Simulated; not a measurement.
# Co10Dy2, PBE: a self-consistent calculation at fixed positions

Program: an electronic-structure code (development build), plane waves with its own PAW datasets. The cell is a slab in vacuum. It was generated, and needn't be a real material.

## Input

Lengths are in Å, energies in eV and positions fractional. Keys for the starting density, mixing and convergence are left out.

```yaml
crystal:
  lattice:
    - [3.940378, 0.0, 0.0]
    - [0.017787, 4.871933, 0.0]
    - [0.0, 0.0, 24.15000627]
  atoms:
    - { symbol: Co, position: [0.986428, 0.427227, 0.35196678] }
    - { symbol: Co, position: [0.008142, 0.881656, 0.53305181] }
    - { symbol: Co, position: [0.991109, 0.919078, 0.40272485] }
    - { symbol: Co, position: [0.980004, 0.3991, 0.59025884] }
    - { symbol: Co, position: [0.52407, 0.669667, 0.38056884] }
    - { symbol: Co, position: [0.432619, 0.162703, 0.55982451] }
    - { symbol: Co, position: [0.476751, 0.873727, 0.47850991] }
    - { symbol: Co, position: [0.492621, 0.411251, 0.64803322] }
    - { symbol: Co, position: [0.511475, 0.167753, 0.38061248] }
    - { symbol: Co, position: [0.507481, 0.659107, 0.55273618] }
    - { symbol: Dy, position: [0.014381, 0.416552, 0.46895649] }
    - { symbol: Dy, position: [0.99901, 0.925627, 0.64132822] }
kpoints:
  mp_grid: { grid: [5, 4, 1], shift: [0.5, 0.0, 0.0] }
magnetization:
  spin_polarized: false
scf:
  occupations: { method: methfessel_paxton, width: 0.2558 }
  lower_state_search: "off"
hamiltonian:
  pseudopotentials: { kind: paw }
  xc: pbe
efield:
  axis: 3
  dipole_correction: true
  amplitude: 0.012
basis:
  ecutwfc: 420
```

## Result

- Free energy: -72457.3248 eV per cell, -6038.1104 eV per atom (its zero depends on the PAW datasets)
- Energy extrapolated to zero smearing: -72457.1898 eV per cell
- Valence electrons: 210
- k-points at the start of the run: 11
- Spin: not polarised

Electrons near each atom are the smooth valence density's integral over a sphere (radii in Å: Co 1.39, Dy 1.40). The spheres may overlap, only waves up to 11 Å⁻¹ are summed, and the values aren't ionic charges.

| Atom | Electrons |
|---|---|
| Co 1 | 16.50 |
| Co 2 | 17.14 |
| Co 3 | 16.76 |
| Co 4 | 16.97 |
| Co 5 | 16.81 |
| Co 6 | 17.03 |
| Co 7 | 17.04 |
| Co 8 | 16.49 |
| Co 9 | 16.72 |
| Co 10 | 17.27 |
| Dy 11 | 17.95 |
| Dy 12 | 18.02 |

Long-wave Fourier components of the smooth valence density, as its integral over the cell times exp(-iG·r), in electrons:

| h k l | d, Å | Re | Im |
|---|---|---|---|
| 0 0 1 | 24.150 | -170 | 0.75 |
| 0 0 2 | 12.075 | 76.1 | -1.71 |
| 0 0 3 | 8.050 | 14.2 | 4.94 |
| 0 0 4 | 6.037 | -54.1 | -12.7 |
| 0 1 0 | 4.872 | -3.33 | 3.75 |
| 0 0 5 | 4.830 | 37.7 | 23.8 |
| 0 1 1 | 4.776 | 1.69 | -5.60 |
| 0 1 -1 | 4.776 | -4.02 | -8.38 |
| 0 1 2 | 4.518 | 4.60 | 15.2 |
| 0 1 -2 | 4.518 | 16.1 | 12.6 |
| 0 1 3 | 4.168 | -7.85 | -25.8 |
| 0 1 -3 | 4.168 | -22.9 | -11.3 |
| 0 0 6 | 4.025 | 3.67 | -32.1 |
| 1 0 0 | 3.940 | 2.92 | -2.93 |

This state isn't known to be the ground state.
